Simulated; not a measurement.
# Ba3, LC-ωPBE: a self-consistent calculation at fixed positions

Program: an electronic-structure code (development build), plane waves with its own PAW datasets. The system is an isolated atom, molecule or cluster in a periodic box.

## Input

Lengths are in Å, energies in eV and positions fractional. Keys for the starting density, mixing and convergence are left out.

```yaml
crystal:
  lattice:
    - [14.992223, 0.0, 0.0]
    - [0.0, 14.992223, 0.0]
    - [0.0, 0.0, 14.992223]
  atoms:
    - { symbol: Ba, position: [0.5, 0.5, 0.5] }
    - { symbol: Ba, position: [0.5, 0.5, 0.243534917] }
    - { symbol: Ba, position: [0.5, 0.5, 0.756465083] }
kpoints:
  mp_grid: { grid: [1, 1, 1], shift: [0, 0, 0] }
magnetization:
  spin_polarized: false
scf:
  occupations: { method: fermi_dirac }
hamiltonian:
  pseudopotentials: { kind: paw }
  xc: lc_wpbe
basis:
  ecutwfc: 420
```

## Result

- Free energy: -17834.5051 eV per cell, -5944.8350 eV per atom (its zero depends on the PAW datasets)
- Valence electrons: 30
- Spin: not polarised

Electrons near each atom are the smooth valence density's integral over a sphere (radii in Å: Ba 1.40). The spheres may overlap, only waves up to 11 Å⁻¹ are summed, and the values aren't ionic charges.

| Atom | Electrons |
|---|---|
| Ba 1 | 7.39 |
| Ba 2 | 7.24 |
| Ba 3 | 7.24 |

Long-wave Fourier components of the smooth valence density, as its integral over the cell times exp(-iG·r), in electrons:

| h k l | d, Å | Re | Im |
|---|---|---|---|
| 0 0 1 | 14.992 | -8.92 | 0.00 |
| 0 1 0 | 14.992 | -28.2 | 0.00 |
| 1 0 0 | 14.992 | -28.2 | 0.00 |
| 0 1 1 | 10.601 | 8.43 | 0.00 |
| 0 1 -1 | 10.601 | 8.43 | 0.00 |
| 1 0 1 | 10.601 | 8.43 | 0.00 |
| 1 0 -1 | 10.601 | 8.43 | 0.00 |
| 1 1 0 | 10.601 | 26.6 | 0.00 |
| 1 -1 0 | 10.601 | 26.6 | 0.00 |
| 1 1 1 | 8.656 | -7.99 | 0.00 |
| 1 1 -1 | 8.656 | -7.99 | 0.00 |
| 1 -1 1 | 8.656 | -7.99 | 0.00 |
| 1 -1 -1 | 8.656 | -7.99 | 0.00 |
| 0 0 2 | 7.496 | -8.11 | 0.00 |

This state isn't known to be the ground state.
